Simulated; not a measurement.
# Ni2Bi2S2, PBEsol: a self-consistent calculation at fixed positions

Program: an electronic-structure code (development build), plane waves with its own PAW datasets. The cell is a known structure type with other elements put in, at an estimated volume. It was generated, and needn't be a real material.

## Input

Lengths are in Å, energies in eV and positions fractional. Keys for the starting density, mixing and convergence are left out.

```yaml
crystal:
  lattice:
    - [4.34225184, 0.0, 0.0]
    - [-2.17112642, 3.7605044, 0.0]
    - [0.0, 0.0, 8.67164092]
  atoms:
    - { symbol: Ni, position: [0.3333, 0.6667, 0.75], spin: 2, spin_axis: [0.0, 0.0, 1.0] }
    - { symbol: Ni, position: [0.6666, 0.3333, 0.25], spin: 2, spin_axis: [0.0, 0.0, 1.0] }
    - { symbol: Bi, position: [0.3333, 0.6667, 0.25] }
    - { symbol: Bi, position: [0.6666, 0.3333, 0.75] }
    - { symbol: S, position: [0.0, 0.0, 0.0] }
    - { symbol: S, position: [0.0, 0.0, 0.5] }
kpoints:
  mp_grid: { grid: [5, 5, 2], shift: [0.0, 0.0, 0.0] }
magnetization:
  noncollinear: true
  spin_orbit: false
scf:
  occupations: { method: fermi_dirac }
hamiltonian:
  pseudopotentials: { kind: paw }
  xc: pbesol
basis:
  ecutwfc: 420
```

## Result

- Free energy: -37860.1771 eV per cell, -6310.0295 eV per atom (its zero depends on the PAW datasets)
- Energy extrapolated to zero smearing: -37860.0989 eV per cell
- Valence electrons: 78
- k-points at the start of the run: 18
- Spin: spinor wavefunctions, with every site's spin moment under 0.01 μB

Electrons near each atom are the smooth valence density's integral over a sphere (radii in Å: Ni 1.38, Bi 1.40, S 1.32). The spheres may overlap, only waves up to 11 Å⁻¹ are summed, and the values aren't ionic charges.

| Atom | Electrons |
|---|---|
| Ni 1 | 17.53 |
| Ni 2 | 17.53 |
| Bi 3 | 12.82 |
| Bi 4 | 12.82 |
| S 5 | 4.93 |
| S 6 | 4.93 |

Long-wave Fourier components of the smooth valence density, as its integral over the cell times exp(-iG·r), in electrons:

| h k l | d, Å | Re | Im |
|---|---|---|---|
| 0 0 2 | 4.336 | -44.3 | 0.00 |
| 0 1 0 | 3.760 | -17.4 | 0.00 |
| 1 0 0 | 3.760 | -17.4 | -0.01 |
| 1 -1 0 | 3.760 | -17.4 | -0.01 |
| 0 1 1 | 3.450 | -9.54 | 0.00 |
| 0 1 -1 | 3.450 | 9.54 | 0.00 |
| 1 0 1 | 3.450 | 9.54 | 0.00 |
| 1 0 -1 | 3.450 | -9.54 | 0.00 |
| 1 -1 1 | 3.450 | -9.54 | 0.00 |
| 1 -1 -1 | 3.450 | 9.54 | 0.00 |
| 0 1 2 | 2.841 | 25.2 | 0.00 |
| 0 1 -2 | 2.841 | 25.2 | 0.00 |
| 1 0 2 | 2.841 | 25.2 | 0.01 |
| 1 0 -2 | 2.841 | 25.2 | 0.01 |

This state isn't known to be the ground state.
